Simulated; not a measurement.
# H8Cl2N4ZnF, r2SCAN: a self-consistent calculation at fixed positions

Program: an electronic-structure code (development build), plane waves with its own PAW datasets. The cell is a crystal's, with a point defect. It was generated, and needn't be a real material.

## Input

Lengths are in Å, energies in eV and positions fractional. Keys for the starting density, mixing and convergence are left out.

```yaml
crystal:
  lattice:
    - [4.67311, 4.135478, -0.02458]
    - [4.574203, -4.023208, -0.140881]
    - [1.210667, -0.044623, -4.125017]
  atoms:
    - { symbol: H, position: [0.325963, 0.998483, 0.46444] }
    - { symbol: H, position: [0.999181, 0.676908, 0.536501] }
    - { symbol: H, position: [0.674625, 0.000493, 0.532349] }
    - { symbol: H, position: [0.999647, 0.324149, 0.466684] }
    - { symbol: Cl, position: [0.285365, 0.288861, 0.001083] }
    - { symbol: Cl, position: [0.713321, 0.714931, 0.0013] }
    - { symbol: "N", position: [0.23735, 0.859036, 0.618474] }
    - { symbol: "N", position: [0.146576, 0.76135, 0.380251] }
    - { symbol: "N", position: [0.758545, 0.143396, 0.387138] }
    - { symbol: "N", position: [0.856448, 0.237418, 0.624514] }
    - { symbol: H, position: [0.38482, 0.736042, 0.668253] }
    - { symbol: H, position: [0.263698, 0.617183, 0.330287] }
    - { symbol: H, position: [0.615835, 0.262824, 0.331008] }
    - { symbol: H, position: [0.731897, 0.385764, 0.673108] }
    - { symbol: Zn, position: [0.998696, 0.9989, 0.002702] }
    - { symbol: F, position: [0.911473, 0.366393, 0.122362] }
kpoints:
  mp_grid: { grid: [3, 3, 5], shift: [0.0, 0.5, 0.0] }
magnetization:
  spin_polarized: false
scf:
  occupations: { method: fermi_dirac }
  lower_state_search: "off"
hamiltonian:
  pseudopotentials: { kind: paw }
  xc: r2scan
basis:
  ecutwfc: 500
```

## Result

- Free energy: -7968.3040 eV per cell, -498.0190 eV per atom (its zero depends on the PAW datasets)
- Energy extrapolated to zero smearing: -7968.2307 eV per cell
- Valence electrons: 61
- k-points at the start of the run: 23
- Spin: not polarised

Electrons near each atom are the smooth valence density's integral over a sphere (radii in Å: H 0.66, Cl 1.28, N 1.02, Zn 1.40, F 0.96). The spheres may overlap, only waves up to 11 Å⁻¹ are summed, and the values aren't ionic charges.

| Atom | Electrons |
|---|---|
| H 1 | 0.86 |
| H 2 | 0.79 |
| H 3 | 0.88 |
| H 4 | 0.82 |
| Cl 5 | 6.19 |
| Cl 6 | 6.16 |
| N 7 | 5.21 |
| N 8 | 5.21 |
| N 9 | 5.26 |
| N 10 | 5.19 |
| H 11 | 0.77 |
| H 12 | 0.81 |
| H 13 | 0.81 |
| H 14 | 0.75 |
| Zn 15 | 11.15 |
| F 16 | 6.72 |

Long-wave Fourier components of the smooth valence density, as its integral over the cell times exp(-iG·r), in electrons:

| h k l | d, Å | Re | Im |
|---|---|---|---|
| 1 0 0 | 6.085 | 19.3 | 3.52 |
| 0 1 0 | 5.896 | 9.44 | -4.85 |
| 1 1 0 | 4.412 | 14.0 | -5.90 |
| 0 0 1 | 4.101 | 8.28 | -4.21 |
| 1 -1 0 | 4.077 | -1.36 | 1.82 |
| 0 1 1 | 3.781 | -2.16 | -0.41 |
| 1 0 1 | 3.736 | 9.42 | -1.15 |
| 1 1 1 | 3.586 | -5.41 | -3.24 |
| 1 0 -1 | 3.143 | 4.52 | 5.41 |
| 0 1 -1 | 3.064 | 2.55 | -5.42 |
| 2 0 0 | 3.043 | -4.52 | 4.85 |
| 0 2 0 | 2.948 | -6.83 | 5.66 |
| 1 -1 -1 | 2.935 | 19.1 | -2.16 |
| 1 -1 1 | 2.850 | 20.3 | 4.50 |

This state isn't known to be the ground state.
